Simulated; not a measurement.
# Se2CsNi2, PBE: a self-consistent calculation at fixed positions

Program: an electronic-structure code (development build), plane waves with its own PAW datasets. The cell is a known structure type with other elements put in, at an estimated volume. It was generated, and needn't be a real material.

## Input

Lengths are in Å, energies in eV and positions fractional. Keys for the starting density, mixing and convergence are left out.

```yaml
crystal:
  lattice:
    - [0.0, 4.072768, 0.0]
    - [4.072768, 0.0, 0.0]
    - [2.036384, 2.036384, -7.012067]
  atoms:
    - { symbol: Se, position: [0.36, 0.36, 0.28] }
    - { symbol: Se, position: [0.64, 0.64, 0.72] }
    - { symbol: Cs, position: [0.0, 0.0, 0.0] }
    - { symbol: Ni, position: [0.75, 0.25, 0.5] }
    - { symbol: Ni, position: [0.25, 0.75, 0.5] }
kpoints:
  mp_grid: { grid: [5, 5, 3], shift: [0.5, 0.5, 0.0] }
magnetization:
  spin_polarized: false
scf:
  occupations: { method: gaussian, width: 0.1036 }
  lower_state_search: "off"
hamiltonian:
  pseudopotentials: { kind: paw }
  xc: pbe
basis:
  ecutwfc: 420
```

## Result

- Free energy: -28290.2250 eV per cell, -5658.0450 eV per atom (its zero depends on the PAW datasets)
- Energy extrapolated to zero smearing: -28290.2030 eV per cell
- Valence electrons: 77
- k-points at the start of the run: 24
- Spin: not polarised

Electrons near each atom are the smooth valence density's integral over a sphere (radii in Å: Se 1.40, Cs 1.40, Ni 1.38). The spheres may overlap, only waves up to 11 Å⁻¹ are summed, and the values aren't ionic charges.

| Atom | Electrons |
|---|---|
| Se 1 | 15.04 |
| Se 2 | 15.04 |
| Cs 3 | 6.72 |
| Ni 4 | 17.35 |
| Ni 5 | 17.35 |

Long-wave Fourier components of the smooth valence density, as its integral over the cell times exp(-iG·r), in electrons:

| h k l | d, Å | Re | Im |
|---|---|---|---|
| 0 0 1 | 7.012 | -32.4 | 0.00 |
| 0 1 0 | 3.911 | -11.4 | 0.00 |
| 0 1 1 | 3.911 | -11.5 | 0.00 |
| 1 0 0 | 3.911 | -11.4 | 0.00 |
| 1 0 1 | 3.911 | -11.5 | 0.00 |
| 0 0 2 | 3.506 | 10.7 | 0.00 |
| 0 1 2 | 3.071 | 22.4 | 0.00 |
| 0 1 -1 | 3.071 | 22.4 | 0.00 |
| 1 0 2 | 3.071 | 22.4 | 0.00 |
| 1 0 -1 | 3.071 | 22.4 | 0.00 |
| 1 1 1 | 2.880 | -2.72 | 0.00 |
| 1 -1 0 | 2.880 | -2.72 | 0.00 |
| 1 1 0 | 2.664 | 24.1 | 0.00 |
| 1 1 2 | 2.664 | 24.1 | 0.00 |

This state isn't known to be the ground state.
